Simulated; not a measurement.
# Re4N8, a composed functional: a self-consistent calculation at fixed positions

Program: an electronic-structure code (development build), plane waves with its own PAW datasets. The cell is strained, with displaced atoms. It was generated, and needn't be a real material.

## Input

Lengths are in Å, energies in eV and positions fractional. Keys for the starting density, mixing and convergence are left out.

```yaml
crystal:
  lattice:
    - [3.571754, 0.000514, -0.0062]
    - [0.000907, 6.318675, 0.046997]
    - [-1.792904, 0.033517, 4.583315]
  atoms:
    - { symbol: Re, position: [0.354002, 0.341706, 0.202487] }
    - { symbol: Re, position: [0.633652, 0.845537, 0.301435] }
    - { symbol: Re, position: [0.651436, 0.653031, 0.804004] }
    - { symbol: Re, position: [0.357238, 0.162891, 0.7043] }
    - { symbol: "N", position: [0.193086, 0.050757, 0.023852] }
    - { symbol: "N", position: [0.791037, 0.540819, 0.464276] }
    - { symbol: "N", position: [0.807913, 0.962115, 0.963596] }
    - { symbol: "N", position: [0.191672, 0.459151, 0.52202] }
    - { symbol: "N", position: [0.256537, 0.64266, 0.023397] }
    - { symbol: "N", position: [0.740961, 0.142643, 0.475072] }
    - { symbol: "N", position: [0.737568, 0.357822, 0.971929] }
    - { symbol: "N", position: [0.265784, 0.863906, 0.523689] }
kpoints:
  mp_grid: { grid: [5, 3, 4], shift: [0.5, 0.0, 0.0] }
magnetization:
  spin_polarized: false
scf:
  occupations: { method: fermi_dirac, width: 0.0491 }
  lower_state_search: "off"
hamiltonian:
  pseudopotentials: { kind: paw }
  xc: { exchange: r2scan, correlation: pbe }
basis:
  ecutwfc: 500
```

## Result

- Free energy: -46593.8541 eV per cell, -3882.8212 eV per atom (its zero depends on the PAW datasets)
- Energy extrapolated to zero smearing: -46593.8517 eV per cell
- Valence electrons: 100
- k-points at the start of the run: 31
- Spin: not polarised

Electrons near each atom are the smooth valence density's integral over a sphere (radii in Å: Re 1.40, N 1.02). The spheres may overlap, only waves up to 11 Å⁻¹ are summed, and the values aren't ionic charges.

| Atom | Electrons |
|---|---|
| Re 1 | 14.61 |
| Re 2 | 14.44 |
| Re 3 | 14.47 |
| Re 4 | 14.61 |
| N 5 | 5.44 |
| N 6 | 5.34 |
| N 7 | 5.35 |
| N 8 | 5.35 |
| N 9 | 5.23 |
| N 10 | 5.23 |
| N 11 | 5.27 |
| N 12 | 5.19 |

Long-wave Fourier components of the smooth valence density, as the integral over the cell of the density times exp(-iG·r), in electrons:

| h k l | d, Å | Re | Im |
|---|---|---|---|
| 0 1 0 | 6.318 | -0.33 | -1.07 |
| 0 0 1 | 4.580 | 0.25 | 0.04 |
| 0 1 1 | 3.735 | -1.70 | -0.11 |
| 0 1 -1 | 3.682 | -2.25 | -0.11 |
| 1 0 -1 | 3.331 | 1.35 | -0.59 |
| 1 0 0 | 3.324 | -18.7 | -0.05 |
| 0 2 0 | 3.159 | -4.57 | -0.26 |
| 1 -1 -1 | 2.953 | -4.82 | -1.28 |
| 1 1 0 | 2.949 | -14.0 | -0.33 |
| 1 1 -1 | 2.941 | -3.77 | 0.01 |
| 1 -1 0 | 2.935 | 13.7 | -0.25 |
| 0 2 1 | 2.619 | 21.0 | -1.28 |
| 0 2 -1 | 2.583 | -21.2 | -0.90 |
| 1 0 -2 | 2.325 | 31.5 | 0.57 |

This state isn't known to be the ground state.
